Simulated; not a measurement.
# Ge2N2Cu2, B3LYP: a self-consistent calculation at fixed positions

Program: an electronic-structure code (development build), plane waves with its own PAW datasets. The cell is a known structure type with other elements put in, then strained and with its atoms displaced. It was generated, and needn't be a real material.

## Input

Lengths are in Å, energies in eV and positions fractional. Keys for the starting density, mixing and convergence are left out.

```yaml
crystal:
  lattice:
    - [3.700991, -0.001659, -0.023121]
    - [-1.851933, 3.188103, -0.022093]
    - [-0.042315, -0.07112, 6.349325]
  atoms:
    - { symbol: Ge, position: [0.080282, 0.042952, 0.035367], spin: 0.0 }
    - { symbol: Ge, position: [0.036346, 0.014546, 0.501739], spin: 0.0 }
    - { symbol: "N", position: [0.318668, 0.641985, 0.775471], spin: 0.0 }
    - { symbol: "N", position: [0.616633, 0.319434, 0.299737], spin: 0.0 }
    - { symbol: Cu, position: [0.31133, 0.730672, 0.26606], spin: 1.0 }
    - { symbol: Cu, position: [0.664803, 0.380822, 0.770877], spin: 1.0 }
kpoints:
  mp_grid: { grid: [3, 3, 2], shift: [0, 0, 0] }
magnetization:
  spin_polarized: true
scf:
  occupations: { method: gaussian, width: 0.2302 }
hamiltonian:
  pseudopotentials: { kind: paw }
  xc: b3lyp
basis:
  ecutwfc: 420
```

## Result

The hybrid ran on the mesh above. Its free energy and density were then corrected to a 6×6×3 mesh, by adding the change that a BLYP run showed between the two meshes.

- Free energy: -22636.6358 eV per cell, -3772.7726 eV per atom (its zero depends on the PAW datasets)
- Valence electrons: 76
- k-points at the start of the run: 10
- Spin: collinear
- Total spin moment of the cell: about 0.2 μB

Electrons near each atom are the smooth valence density's integral over a sphere (radii in Å: Ge 1.40, N 1.02, Cu 1.40). The spheres may overlap, only waves up to 11 Å⁻¹ are summed, and the values aren't ionic charges. The spin moments are the program's own, from other spheres that don't overlap.

| Atom | Electrons | Spin moment, μB |
|---|---|---|
| Ge 1 | 12.76 | 0.01 |
| Ge 2 | 12.73 | 0.01 |
| N 3 | 4.63 | 0.08 |
| N 4 | 4.74 | 0.01 |
| Cu 5 | 19.17 | 0.01 |
| Cu 6 | 18.91 | 0.07 |

Long-wave Fourier components of the smooth valence density, as its integral over the cell times exp(-iG·r), in electrons:

| h k l | d, Å | Re | Im |
|---|---|---|---|
| 0 0 1 | 6.348 | -0.44 | -2.49 |
| 1 -1 0 | 3.202 | 0.57 | -11.3 |
| 1 0 0 | 3.199 | 0.94 | -8.85 |
| 0 1 0 | 3.187 | 2.90 | 0.71 |
| 0 0 2 | 3.174 | -16.5 | 5.58 |
| 1 0 -1 | 2.882 | 20.3 | 2.14 |
| 0 1 -1 | 2.873 | -19.5 | 8.33 |
| 1 -1 -1 | 2.859 | -13.8 | -8.93 |
| 1 -1 1 | 2.858 | 14.9 | 5.09 |
| 1 0 1 | 2.832 | -22.2 | -3.13 |
| 0 1 1 | 2.823 | 16.2 | -14.1 |
| 1 0 -2 | 2.278 | 30.0 | 3.73 |
| 0 1 -2 | 2.274 | 28.2 | 0.74 |
| 1 -1 -2 | 2.254 | 28.0 | 10.2 |

This state isn't known to be the ground state.
